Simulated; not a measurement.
# FeTi2Se4In2Ge2O7, PBE: a self-consistent calculation at fixed positions

Program: an electronic-structure code (development build), plane waves with its own PAW datasets. The cell is a stack of two films. It was generated, and needn't be a real material.

## Input

Lengths are in Å, energies in eV and positions fractional. Keys for the starting density, mixing and convergence are left out.

```yaml
crystal:
  lattice:
    - [6.619703, 0.040016, 0.054505]
    - [-1.417533, -7.603872, -0.059803]
    - [0.055632, 0.042635, 6.67451]
  atoms:
    - { symbol: Fe, position: [0.325291, 0.190488, 0.369279] }
    - { symbol: Ti, position: [0.730887, 0.791378, 0.134679] }
    - { symbol: Ti, position: [0.729945, 0.290749, 0.131599] }
    - { symbol: Se, position: [0.466934, 0.976052, 0.096679] }
    - { symbol: Se, position: [0.999427, 0.106408, 0.167559] }
    - { symbol: Se, position: [0.459631, 0.471188, 0.094495] }
    - { symbol: Se, position: [0.995753, 0.605718, 0.172336] }
    - { symbol: In, position: [0.762922, 0.544554, 0.841793] }
    - { symbol: In, position: [0.224558, 0.335365, 0.664353] }
    - { symbol: Ge, position: [0.69757, 0.107814, 0.809382] }
    - { symbol: Ge, position: [0.286949, 0.769769, 0.680138] }
    - { symbol: O, position: [0.498545, 0.935828, 0.748999] }
    - { symbol: O, position: [0.971336, 0.512646, 0.582911] }
    - { symbol: O, position: [0.011155, 0.365152, 0.914459] }
    - { symbol: O, position: [0.936393, 0.112582, 0.645947] }
    - { symbol: O, position: [0.437841, 0.589361, 0.690974] }
    - { symbol: O, position: [0.040416, 0.761679, 0.845614] }
    - { symbol: O, position: [0.542105, 0.291959, 0.802861] }
kpoints:
  mp_grid: { grid: [3, 3, 3], shift: [0.5, 0.0, 0.5] }
magnetization:
  spin_polarized: false
scf:
  occupations: { method: fermi_dirac }
  lower_state_search: "off"
hamiltonian:
  pseudopotentials: { kind: paw }
  xc: pbe
basis:
  ecutwfc: 420
```

## Result

- Free energy: -55101.0289 eV per cell, -3061.1683 eV per atom (its zero depends on the PAW datasets)
- Energy extrapolated to zero smearing: -55100.7580 eV per cell
- Valence electrons: 200
- k-points at the start of the run: 14
- Spin: not polarised

Electrons near each atom are the smooth valence density's integral over a sphere (radii in Å: Fe 1.40, Ti 1.40, Se 1.40, In 1.40, Ge 1.40, O 0.95). The spheres may overlap, only waves up to 11 Å⁻¹ are summed, and the values aren't ionic charges.

| Atom | Electrons |
|---|---|
| Fe 1 | 15.27 |
| Ti 2 | 10.73 |
| Ti 3 | 10.93 |
| Se 4 | 15.08 |
| Se 5 | 14.94 |
| Se 6 | 15.02 |
| Se 7 | 14.87 |
| In 8 | 11.61 |
| In 9 | 11.46 |
| Ge 10 | 13.95 |
| Ge 11 | 13.52 |
| O 12 | 5.83 |
| O 13 | 5.42 |
| O 14 | 5.50 |
| O 15 | 5.50 |
| O 16 | 5.60 |
| O 17 | 5.51 |
| O 18 | 5.62 |

Long-wave Fourier components of the smooth valence density, as its integral over the cell times exp(-iG·r), in electrons:

| h k l | d, Å | Re | Im |
|---|---|---|---|
| 0 1 0 | 7.595 | -5.82 | -18.7 |
| 0 0 1 | 6.673 | 41.2 | 5.20 |
| 1 0 0 | 6.500 | -6.90 | 1.92 |
| 1 -1 0 | 5.476 | -11.4 | -2.89 |
| 0 1 -1 | 5.045 | 5.02 | 13.3 |
| 0 1 1 | 4.982 | -10.3 | -3.17 |
| 1 0 1 | 4.689 | -4.92 | 25.8 |
| 1 0 -1 | 4.624 | -8.21 | 40.4 |
| 1 1 0 | 4.533 | -11.1 | 3.97 |
| 1 -1 1 | 4.277 | -22.1 | -26.4 |
| 1 -1 -1 | 4.191 | 4.92 | 18.4 |
| 0 2 0 | 3.797 | 2.03 | -19.6 |
| 1 1 1 | 3.753 | 4.24 | 17.3 |
| 1 1 -1 | 3.746 | 9.07 | -14.6 |

This state isn't known to be the ground state.
